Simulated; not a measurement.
# Si4COCl6, PBE: a self-consistent calculation at fixed positions

Program: an electronic-structure code (development build), plane waves with its own PAW datasets. The cell is a known structure type with other elements put in, at an estimated volume. It was generated, and needn't be a real material.

## Input

Lengths are in Å, energies in eV and positions fractional. Keys for the starting density, mixing and convergence are left out.

```yaml
crystal:
  lattice:
    - [5.933296, 3.425592, 2.691183]
    - [-5.933296, 3.425592, 2.691183]
    - [0.0, -6.851185, 2.691183]
  atoms:
    - { symbol: Si, position: [0.3011, 0.301, 0.3011] }
    - { symbol: Si, position: [0.3183, 0.3183, 0.0671] }
    - { symbol: Si, position: [0.0671, 0.3183, 0.3183] }
    - { symbol: Si, position: [0.3183, 0.0671, 0.3183] }
    - { symbol: C, position: [0.5047, 0.5046, 0.5047] }
    - { symbol: O, position: [0.6484, 0.6483, 0.6484] }
    - { symbol: Cl, position: [0.11823, 0.11824, 0.79823] }
    - { symbol: Cl, position: [0.79823, 0.11823, 0.11824] }
    - { symbol: Cl, position: [0.11824, 0.79823, 0.11823] }
    - { symbol: Cl, position: [0.5373, 0.5373, 0.0806] }
    - { symbol: Cl, position: [0.0806, 0.5373, 0.5373] }
    - { symbol: Cl, position: [0.5373, 0.0806, 0.5373] }
kpoints:
  mp_grid: { grid: [3, 3, 3], shift: [0.0, 0.0, 0.0] }
magnetization:
  spin_polarized: false
scf:
  occupations: { method: fermi_dirac }
  lower_state_search: "off"
hamiltonian:
  pseudopotentials: { kind: paw }
  xc: pbe
basis:
  ecutwfc: 420
```

## Result

- Free energy: -9828.1172 eV per cell, -819.0098 eV per atom (its zero depends on the PAW datasets)
- Energy extrapolated to zero smearing: -9828.0028 eV per cell
- Valence electrons: 68
- k-points at the start of the run: 10
- Spin: not polarised

Electrons near each atom are the smooth valence density's integral over a sphere (radii in Å: Si 1.40, C 1.06, O 0.95, Cl 1.28). The spheres may overlap, only waves up to 11 Å⁻¹ are summed, and the values aren't ionic charges.

| Atom | Electrons |
|---|---|
| Si 1 | 5.99 |
| Si 2 | 5.21 |
| Si 3 | 5.21 |
| Si 4 | 5.21 |
| C 5 | 5.05 |
| O 6 | 5.95 |
| Cl 7 | 6.43 |
| Cl 8 | 6.43 |
| Cl 9 | 6.43 |
| Cl 10 | 6.44 |
| Cl 11 | 6.44 |
| Cl 12 | 6.43 |

Long-wave Fourier components of the smooth valence density, as its integral over the cell times exp(-iG·r), in electrons:

| h k l | d, Å | Re | Im |
|---|---|---|---|
| 0 0 1 | 6.349 | -3.33 | -7.47 |
| 1 0 0 | 6.349 | -3.33 | -7.47 |
| 0 1 0 | 6.349 | -3.33 | -7.48 |
| 1 0 -1 | 5.933 | 10.2 | 0.00 |
| 0 1 -1 | 5.933 | 10.2 | 0.01 |
| 1 -1 0 | 5.933 | 10.2 | -0.01 |
| 1 1 -1 | 4.335 | 7.29 | 4.07 |
| 1 -1 -1 | 4.335 | 7.29 | -4.07 |
| 1 -1 1 | 4.335 | 7.29 | 4.08 |
| 0 1 1 | 3.757 | 1.34 | -0.52 |
| 1 1 0 | 3.757 | 1.34 | -0.52 |
| 1 0 1 | 3.757 | 1.34 | -0.52 |
| 1 0 -2 | 3.500 | -15.1 | -2.00 |
| 2 0 -1 | 3.500 | -15.1 | 2.00 |

This state isn't known to be the ground state.
